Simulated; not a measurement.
# ReBr6K2, PBE: a self-consistent calculation at fixed positions

Program: an electronic-structure code (development build), plane waves with its own PAW datasets. The cell is disordered. It was generated, and needn't be a real material.

## Input

Lengths are in Å, energies in eV and positions fractional. Keys for the starting density, mixing and convergence are left out.

```yaml
crystal:
  lattice:
    - [7.296561, 0.180853, -0.728707]
    - [-0.736831, 7.018098, -0.674218]
    - [1.498089, -0.726433, 6.237878]
  atoms:
    - { symbol: Re, position: [0.838863, 0.572515, 0.975028] }
    - { symbol: Br, position: [0.070156, 0.215963, 0.936627] }
    - { symbol: Br, position: [0.839036, 0.52256, 0.456952] }
    - { symbol: Br, position: [0.716963, 0.948654, 0.298939] }
    - { symbol: Br, position: [0.814962, 0.912736, 0.740999] }
    - { symbol: Br, position: [0.119179, 0.907258, 0.172483] }
    - { symbol: Br, position: [0.618281, 0.244631, 0.687662] }
    - { symbol: K, position: [0.440506, 0.307637, 0.230808] }
    - { symbol: K, position: [0.320823, 0.826246, 0.630038] }
kpoints:
  mp_grid: { grid: [3, 3, 3], shift: [0.5, 0.5, 0.5] }
magnetization:
  spin_polarized: false
scf:
  occupations: { method: fermi_dirac }
  lower_state_search: "off"
hamiltonian:
  pseudopotentials: { kind: paw }
  xc: pbe
basis:
  ecutwfc: 420
```

## Result

- Free energy: -30641.4952 eV per cell, -3404.6106 eV per atom (its zero depends on the PAW datasets)
- Energy extrapolated to zero smearing: -30641.3115 eV per cell
- Valence electrons: 75
- k-points at the start of the run: 14
- Spin: not polarised

Electrons near each atom are the smooth valence density's integral over a sphere (radii in Å: Re 1.40, Br 1.40, K 1.40). The spheres may overlap, only waves up to 11 Å⁻¹ are summed, and the values aren't ionic charges.

| Atom | Electrons |
|---|---|
| Re 1 | 12.83 |
| Br 2 | 5.94 |
| Br 3 | 5.94 |
| Br 4 | 5.97 |
| Br 5 | 5.90 |
| Br 6 | 5.99 |
| Br 7 | 5.98 |
| K 8 | 7.79 |
| K 9 | 7.78 |

Long-wave Fourier components of the smooth valence density, as the integral over the cell of the density times exp(-iG·r), in electrons:

| h k l | d, Å | Re | Im |
|---|---|---|---|
| 1 0 0 | 7.265 | 6.30 | 15.4 |
| 0 1 0 | 6.897 | 0.43 | 2.74 |
| 0 0 1 | 6.242 | 6.67 | 1.06 |
| 0 1 -1 | 5.239 | -3.50 | -3.52 |
| 1 -1 0 | 5.107 | -0.08 | -18.4 |
| 1 0 1 | 5.042 | 8.73 | 5.13 |
| 1 1 0 | 4.903 | -5.22 | -1.29 |
| 1 -1 1 | 4.542 | 5.09 | -14.4 |
| 1 0 -1 | 4.477 | 14.8 | 0.41 |
| 0 1 1 | 4.191 | -9.90 | -1.33 |
| 1 1 -1 | 4.007 | -14.7 | -6.78 |
| 1 1 1 | 3.720 | -0.82 | -2.47 |
| 2 0 0 | 3.632 | -8.16 | 10.9 |
| 1 -1 -1 | 3.546 | 11.9 | 1.77 |

This state isn't known to be the ground state.
